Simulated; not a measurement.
# PrO2, PBE +U with spin-orbit coupling: a self-consistent calculation at fixed positions

Program: an electronic-structure code (development build), plane waves with its own PAW datasets. The cell is a known structure type with other elements put in, at an estimated volume, with no exact symmetry. It was generated, and needn't be a real material.

## Input

Lengths are in Å, energies in eV and positions fractional. Keys for the starting density, mixing and convergence are left out.

```yaml
crystal:
  lattice:
    - [0.0, 2.67265653, 2.67265653]
    - [2.67265653, 0.0, 2.67265653]
    - [2.67265653, 2.67265653, 0.0]
  atoms:
    - { symbol: Pr, position: [0.018460796, 0.987226503, 0.999133103] }
    - { symbol: O, position: [0.230388276, 0.246452093, 0.285825038] }
    - { symbol: O, position: [0.763535162, 0.74869854, 0.733920391] }
kpoints:
  mp_grid: { grid: [6, 6, 6], shift: [0.0, 0.0, 0.0] }
magnetization:
  noncollinear: true
  spin_orbit: true
scf:
  occupations: { method: fermi_dirac, width: 0.0276 }
hamiltonian:
  pseudopotentials: { kind: paw_fr }
  xc: pbe
  hubbard:
    projectors: all-electron-ortho-atomic
    sites: [{ species: Pr, l: f, u: 5.22, j: 0.85 }]
basis:
  ecutwfc: 420
```

## Result

- Free energy: -8077.7262 eV per cell, -2692.5754 eV per atom (its zero depends on the PAW datasets)
- Energy extrapolated to zero smearing: -8077.7231 eV per cell
- Valence electrons: 25
- k-points at the start of the run: 112
- Spin: spinor wavefunctions, with every site's spin moment under 0.01 μB

Electrons near each atom are the smooth valence density's integral over a sphere (radii in Å: Pr 1.40, O 0.95). The spheres may overlap, only waves up to 11 Å⁻¹ are summed, and the values aren't ionic charges.

| Atom | Electrons |
|---|---|
| Pr 1 | 10.60 |
| O 2 | 5.72 |
| O 3 | 5.72 |

Eigenvalues of the Hubbard occupation matrices (spin and orbital together):

- Pr 1 4f: 0.02 0.02 0.02 0.02 0.03 0.03 0.03 0.03 0.05 0.05 0.13 0.13 0.67 0.67

Long-wave Fourier components of the smooth valence density, as its integral over the cell times exp(-iG·r), in electrons:

| h k l | d, Å | Re | Im |
|---|---|---|---|
| 0 0 1 | 3.086 | 4.29 | 0.12 |
| 0 1 0 | 3.086 | 5.83 | 0.46 |
| 1 0 0 | 3.086 | 6.71 | -0.64 |
| 1 1 1 | 3.086 | 6.26 | -0.19 |
| 0 1 1 | 2.673 | -3.67 | 0.79 |
| 1 0 1 | 2.673 | -3.77 | -0.15 |
| 1 1 0 | 2.673 | -3.71 | -0.45 |
| 0 1 -1 | 1.890 | 7.38 | 0.57 |
| 1 0 -1 | 1.890 | 7.25 | 0.21 |
| 1 1 2 | 1.890 | 7.33 | -0.54 |
| 1 2 1 | 1.890 | 7.46 | 0.02 |
| 1 -1 0 | 1.890 | 7.40 | -0.35 |
| 2 1 1 | 1.890 | 7.43 | -0.32 |
| 0 1 2 | 1.612 | 2.16 | -0.07 |

This state isn't known to be the ground state. An open f shell has many self-consistent states, and a run often ends in a higher one.
